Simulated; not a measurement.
# Bi2I2O8, PBE: a self-consistent calculation at fixed positions

Program: an electronic-structure code (development build), plane waves with its own PAW datasets. The cell is disordered. It was generated, and needn't be a real material.

## Input

Lengths are in Å, energies in eV and positions fractional. Keys for the starting density, mixing and convergence are left out.

```yaml
crystal:
  lattice:
    - [6.611993, 0.127053, -1.012719]
    - [0.07156, 6.021097, -1.078924]
    - [0.615733, 0.133171, 5.63201]
  atoms:
    - { symbol: Bi, position: [0.846376, 0.045943, 0.589751] }
    - { symbol: Bi, position: [0.719848, 0.776395, 0.044368] }
    - { symbol: I, position: [0.109857, 0.48192, 0.781928] }
    - { symbol: I, position: [0.222647, 0.721187, 0.325022] }
    - { symbol: O, position: [0.461661, 0.147119, 0.799701] }
    - { symbol: O, position: [0.813959, 0.262865, 0.062172] }
    - { symbol: O, position: [0.386617, 0.099252, 0.228879] }
    - { symbol: O, position: [0.516802, 0.33681, 0.514907] }
    - { symbol: O, position: [0.361391, 0.813924, 0.785328] }
    - { symbol: O, position: [0.614632, 0.674425, 0.554507] }
    - { symbol: O, position: [0.517306, 0.416034, 0.151074] }
    - { symbol: O, position: [0.101763, 0.97151, 0.978634] }
kpoints:
  mp_grid: { grid: [3, 3, 3], shift: [0.5, 0.5, 0.5] }
magnetization:
  spin_polarized: false
scf:
  occupations: { method: fermi_dirac }
  lower_state_search: "off"
hamiltonian:
  pseudopotentials: { kind: paw }
  xc: pbe
basis:
  ecutwfc: 420
```

## Result

- Free energy: -44325.9635 eV per cell, -3693.8303 eV per atom (its zero depends on the PAW datasets)
- Energy extrapolated to zero smearing: -44325.7925 eV per cell
- Valence electrons: 112
- k-points at the start of the run: 14
- Spin: not polarised

Electrons near each atom are the smooth valence density's integral over a sphere (radii in Å: Bi 1.40, I 1.40, O 0.95). The spheres may overlap, only waves up to 11 Å⁻¹ are summed, and the values aren't ionic charges.

| Atom | Electrons |
|---|---|
| Bi 1 | 12.41 |
| Bi 2 | 12.36 |
| I 3 | 14.86 |
| I 4 | 14.76 |
| O 5 | 5.15 |
| O 6 | 5.22 |
| O 7 | 5.15 |
| O 8 | 5.13 |
| O 9 | 5.19 |
| O 10 | 5.25 |
| O 11 | 5.16 |
| O 12 | 5.24 |

Long-wave Fourier components of the smooth valence density, as its integral over the cell times exp(-iG·r), in electrons:

| h k l | d, Å | Re | Im |
|---|---|---|---|
| 1 0 0 | 6.676 | -3.20 | -3.96 |
| 0 1 0 | 6.040 | 1.53 | 11.3 |
| 0 0 1 | 5.599 | 4.54 | 6.07 |
| 1 1 0 | 4.597 | 7.94 | 12.7 |
| 0 1 -1 | 4.449 | -7.53 | 1.85 |
| 1 -1 0 | 4.369 | -6.99 | 6.69 |
| 1 0 -1 | 4.364 | 4.94 | -6.59 |
| 1 0 1 | 4.219 | 1.32 | 12.1 |
| 0 1 1 | 3.832 | 8.03 | -1.27 |
| 1 1 -1 | 3.819 | -11.8 | 6.22 |
| 1 -1 1 | 3.596 | -12.2 | -8.21 |
| 2 0 0 | 3.338 | -7.56 | -5.95 |
| 1 1 1 | 3.336 | -15.4 | -21.0 |
| 1 -1 -1 | 3.310 | 16.6 | -2.36 |

This state isn't known to be the ground state.
